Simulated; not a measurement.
# GdB6, PBE: a self-consistent calculation at fixed positions

Program: an electronic-structure code (development build), plane waves with its own PAW datasets. The cell matches entry 1009053 of the Crystallography Open Database, at 0.969 times its volume per atom.

## Input

Lengths are in Å, energies in eV and positions fractional. Keys for the starting density, mixing and convergence are left out.

```yaml
crystal:
  lattice:
    - [4.0695204, 0.0, 0.0]
    - [0.0, 4.0695204, 0.0]
    - [0.0, 0.0, 4.0695204]
  atoms:
    - { symbol: Gd, position: [0.0, 0.0, 0.0], spin: -0.84 }
    - { symbol: B, position: [0.207, 0.5, 0.5] }
    - { symbol: B, position: [0.5, 0.207, 0.5] }
    - { symbol: B, position: [0.793, 0.5, 0.5] }
    - { symbol: B, position: [0.5, 0.793, 0.5] }
    - { symbol: B, position: [0.5, 0.5, 0.207] }
    - { symbol: B, position: [0.5, 0.5, 0.793] }
kpoints:
  mp_grid: { grid: [5, 5, 5], shift: [0.5, 0.5, 0.5] }
magnetization:
  spin_polarized: true
scf:
  occupations: { method: fermi_dirac }
hamiltonian:
  pseudopotentials: { kind: paw }
  xc: pbe
basis:
  ecutwfc: 420
```

## Result

- Free energy: -10270.6771 eV per cell, -1467.2396 eV per atom (its zero depends on the PAW datasets)
- Valence electrons: 36
- Spin: collinear
- Total spin moment of the cell: about -6.7 μB

Electrons near each atom are the smooth valence density's integral over a sphere (radii in Å: Gd 1.40, B 1.15). The spheres may overlap, only waves up to 11 Å⁻¹ are summed, and the values aren't ionic charges. The spin moments are the program's own, from other spheres that don't overlap.

| Atom | Electrons | Spin moment, μB |
|---|---|---|
| Gd 1 | 15.67 | -6.69 |
| B 2 | 3.81 | 0.00 |
| B 3 | 3.81 | 0.00 |
| B 4 | 3.81 | 0.00 |
| B 5 | 3.81 | 0.00 |
| B 6 | 3.81 | 0.00 |
| B 7 | 3.81 | 0.00 |

Long-wave Fourier components of the smooth valence density, as its integral over the cell times exp(-iG·r), in electrons:

| h k l | d, Å | Re | Im |
|---|---|---|---|
| 0 0 1 | 4.069 | 5.87 | 0.00 |
| 0 1 0 | 4.069 | 5.87 | 0.00 |
| 1 0 0 | 4.069 | 5.87 | 0.00 |
| 0 1 1 | 2.878 | 11.3 | 0.00 |
| 0 1 -1 | 2.878 | 11.3 | 0.00 |
| 1 0 1 | 2.878 | 11.3 | 0.00 |
| 1 0 -1 | 2.878 | 11.3 | 0.00 |
| 1 1 0 | 2.878 | 11.3 | 0.00 |
| 1 -1 0 | 2.878 | 11.3 | 0.00 |
| 1 1 1 | 2.349 | 9.67 | 0.00 |
| 1 1 -1 | 2.349 | 9.67 | 0.00 |
| 1 -1 1 | 2.349 | 9.67 | 0.00 |
| 1 -1 -1 | 2.349 | 9.67 | 0.00 |
| 0 0 2 | 2.035 | 8.12 | 0.00 |

This state isn't known to be the ground state.
